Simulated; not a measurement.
# Ir4Sc2SrS, r2SCAN: a self-consistent calculation at fixed positions

Program: an electronic-structure code (development build), plane waves with its own PAW datasets. The cell is a stack of two films. It was generated, and needn't be a real material.

## Input

Lengths are in Å, energies in eV and positions fractional. Keys for the starting density, mixing and convergence are left out.

```yaml
crystal:
  lattice:
    - [4.8517, 0.140027, 0.070705]
    - [2.304583, -4.060338, 0.052409]
    - [0.129098, -0.035961, 8.947017]
  atoms:
    - { symbol: Ir, position: [0.684716, 0.398997, 0.113325] }
    - { symbol: Ir, position: [0.178351, 0.40053, 0.110835] }
    - { symbol: Ir, position: [0.673853, 0.897787, 0.115454] }
    - { symbol: Ir, position: [0.838582, 0.563337, 0.409847] }
    - { symbol: Sc, position: [0.169395, 0.901569, 0.335027] }
    - { symbol: Sc, position: [0.509662, 0.240667, 0.47815] }
    - { symbol: Sr, position: [0.881473, 0.268346, 0.717118] }
    - { symbol: S, position: [0.550858, 0.939618, 0.882994] }
kpoints:
  mp_grid: { grid: [4, 4, 2], shift: [0.5, 0.5, 0.0] }
magnetization:
  spin_polarized: false
scf:
  occupations: { method: fermi_dirac }
  lower_state_search: "off"
hamiltonian:
  pseudopotentials: { kind: paw }
  xc: r2scan
basis:
  ecutwfc: 500
```

## Result

- Free energy: -56536.4297 eV per cell, -7067.0537 eV per atom (its zero depends on the PAW datasets)
- Energy extrapolated to zero smearing: -56536.3174 eV per cell
- Valence electrons: 106
- k-points at the start of the run: 16
- Spin: not polarised

Electrons near each atom are the smooth valence density's integral over a sphere (radii in Å: Ir 1.40, Sc 1.40, Sr 1.40, S 1.32). The spheres may overlap, only waves up to 11 Å⁻¹ are summed, and the values aren't ionic charges.

| Atom | Electrons |
|---|---|
| Ir 1 | 16.49 |
| Ir 2 | 16.30 |
| Ir 3 | 16.73 |
| Ir 4 | 15.96 |
| Sc 5 | 9.49 |
| Sc 6 | 9.51 |
| Sr 7 | 8.05 |
| S 8 | 5.52 |

Long-wave Fourier components of the smooth valence density, as its integral over the cell times exp(-iG·r), in electrons:

| h k l | d, Å | Re | Im |
|---|---|---|---|
| 0 0 1 | 8.944 | 9.77 | -37.5 |
| 0 0 2 | 4.472 | 9.90 | -16.1 |
| 1 0 0 | 4.288 | -1.64 | 21.8 |
| 0 1 0 | 4.125 | -12.3 | -10.3 |
| 1 1 0 | 4.075 | -14.9 | -3.15 |
| 1 0 1 | 3.899 | -4.71 | 1.91 |
| 1 0 -1 | 3.835 | -9.66 | 2.21 |
| 0 1 1 | 3.759 | 6.43 | 6.37 |
| 1 1 1 | 3.750 | -4.11 | 12.2 |
| 0 1 -1 | 3.732 | -4.39 | -10.4 |
| 1 1 -1 | 3.668 | -8.90 | -2.67 |
| 1 0 2 | 3.128 | -2.51 | 10.9 |
| 1 0 -2 | 3.063 | -15.4 | -1.25 |
| 1 1 2 | 3.057 | -1.81 | 11.8 |

This state isn't known to be the ground state.
